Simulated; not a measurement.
# BiB2, PBEsol with spin-orbit coupling: a self-consistent calculation at fixed positions

Program: an electronic-structure code (development build), plane waves with its own PAW datasets. The cell is a known structure type with other elements put in, at an estimated volume. It was generated, and needn't be a real material.

## Input

Lengths are in Å, energies in eV and positions fractional. Keys for the starting density, mixing and convergence are left out.

```yaml
crystal:
  lattice:
    - [3.752311, 0.0, 0.0]
    - [-1.876155, 3.2496, 0.0]
    - [0.0, 0.0, 3.853233]
  atoms:
    - { symbol: Bi, position: [0.0, 0.0, 0.0] }
    - { symbol: B, position: [0.6667, 0.3333, 0.5] }
    - { symbol: B, position: [0.3334, 0.6667, 0.5] }
kpoints:
  mp_grid: { grid: [6, 6, 5], shift: [0.0, 0.0, 0.0] }
magnetization:
  noncollinear: true
  spin_orbit: true
scf:
  occupations: { method: gaussian, width: 0.1093 }
hamiltonian:
  pseudopotentials: { kind: paw_fr }
  xc: pbesol
basis:
  ecutwfc: 420
```

## Result

- Free energy: -12584.2541 eV per cell, -4194.7514 eV per atom (its zero depends on the PAW datasets)
- Energy extrapolated to zero smearing: -12584.2466 eV per cell
- Valence electrons: 21
- k-points at the start of the run: 39
- Spin: spinor wavefunctions, with every site's spin moment under 0.01 μB

Electrons near each atom are the smooth valence density's integral over a sphere (radii in Å: Bi 1.40, B 1.15). The spheres may overlap, only waves up to 11 Å⁻¹ are summed, and the values aren't ionic charges.

| Atom | Electrons |
|---|---|
| Bi 1 | 12.76 |
| B 2 | 2.38 |
| B 3 | 2.38 |

Long-wave Fourier components of the smooth valence density, as its integral over the cell times exp(-iG·r), in electrons:

| h k l | d, Å | Re | Im |
|---|---|---|---|
| 0 0 1 | 3.853 | 6.21 | 0.00 |
| 0 1 0 | 3.250 | 7.06 | 0.00 |
| 1 0 0 | 3.250 | 7.06 | 0.00 |
| 1 -1 0 | 3.250 | 7.06 | 0.00 |
| 0 1 1 | 2.484 | 7.12 | 0.00 |
| 0 1 -1 | 2.484 | 7.12 | 0.00 |
| 1 0 1 | 2.484 | 7.12 | 0.00 |
| 1 0 -1 | 2.484 | 7.12 | 0.00 |
| 1 -1 1 | 2.484 | 7.12 | 0.00 |
| 1 -1 -1 | 2.484 | 7.12 | 0.00 |
| 0 0 2 | 1.927 | 4.78 | 0.00 |
| 1 1 0 | 1.876 | 4.32 | 0.00 |
| 1 -2 0 | 1.876 | 4.32 | 0.00 |
| 2 -1 0 | 1.876 | 4.32 | 0.00 |

This state isn't known to be the ground state.
